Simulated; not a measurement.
# K2PbSe2O8, r2SCAN: a self-consistent calculation at fixed positions

Program: an electronic-structure code (development build), plane waves with its own PAW datasets. The cell is a known structure type with other elements put in, at an estimated volume. It was generated, and needn't be a real material.

## Input

Lengths are in Å, energies in eV and positions fractional. Keys for the starting density, mixing and convergence are left out.

```yaml
crystal:
  lattice:
    - [2.816721, 4.878702, 0.0]
    - [-2.816721, 4.878702, 0.0]
    - [0.0, -3.252465, 7.127293]
  atoms:
    - { symbol: K, position: [0.79833, 0.79834, 0.395] }
    - { symbol: K, position: [0.20167, 0.20166, 0.605] }
    - { symbol: Pb, position: [0.0, 0.0, 0.0] }
    - { symbol: Se, position: [0.4033, 0.4033, 0.2099] }
    - { symbol: Se, position: [0.5967, 0.5967, 0.7901] }
    - { symbol: O, position: [0.333, 0.333, 0.999] }
    - { symbol: O, position: [0.667, 0.667, 0.001] }
    - { symbol: O, position: [0.723, 0.279, 0.281] }
    - { symbol: O, position: [0.279, 0.723, 0.281] }
    - { symbol: O, position: [0.279, 0.279, 0.281] }
    - { symbol: O, position: [0.721, 0.721, 0.719] }
    - { symbol: O, position: [0.721, 0.277, 0.719] }
    - { symbol: O, position: [0.277, 0.721, 0.719] }
kpoints:
  mp_grid: { grid: [4, 4, 3], shift: [0.5, 0.5, 0.5] }
magnetization:
  spin_polarized: false
scf:
  occupations: { method: methfessel_paxton, width: 0.0584 }
  lower_state_search: "off"
hamiltonian:
  pseudopotentials: { kind: paw }
  xc: r2scan
basis:
  ecutwfc: 500
```

## Result

- Free energy: -30503.8730 eV per cell, -2346.4518 eV per atom (its zero depends on the PAW datasets)
- Energy extrapolated to zero smearing: -30503.8730 eV per cell
- Valence electrons: 112
- k-points at the start of the run: 16
- Spin: not polarised

Electrons near each atom are the smooth valence density's integral over a sphere (radii in Å: K 1.40, Pb 1.40, Se 1.40, O 0.95). The spheres may overlap, only waves up to 11 Å⁻¹ are summed, and the values aren't ionic charges.

| Atom | Electrons |
|---|---|
| K 1 | 7.84 |
| K 2 | 7.84 |
| Pb 3 | 11.66 |
| Se 4 | 20.67 |
| Se 5 | 20.67 |
| O 6 | 6.05 |
| O 7 | 6.05 |
| O 8 | 6.02 |
| O 9 | 6.02 |
| O 10 | 6.02 |
| O 11 | 6.02 |
| O 12 | 6.02 |
| O 13 | 6.02 |

Long-wave Fourier components of the smooth valence density, as its integral over the cell times exp(-iG·r), in electrons:

| h k l | d, Å | Re | Im |
|---|---|---|---|
| 0 0 1 | 7.127 | 11.7 | 0.00 |
| 0 1 0 | 4.756 | -18.2 | 0.00 |
| 1 0 0 | 4.756 | -18.2 | 0.00 |
| 1 1 -1 | 4.756 | -18.2 | 0.00 |
| 0 1 -1 | 4.438 | 13.9 | 0.00 |
| 1 0 -1 | 4.438 | 13.9 | 0.00 |
| 1 1 0 | 4.438 | 13.9 | 0.00 |
| 0 1 1 | 3.603 | -18.3 | 0.00 |
| 1 0 1 | 3.603 | -18.3 | 0.00 |
| 1 1 -2 | 3.603 | -18.3 | 0.00 |
| 0 0 2 | 3.564 | -26.4 | 0.00 |
| 0 1 -2 | 3.216 | 36.6 | 0.00 |
| 1 0 -2 | 3.216 | 36.6 | 0.00 |
| 1 1 1 | 3.216 | 36.6 | 0.00 |

This state isn't known to be the ground state.
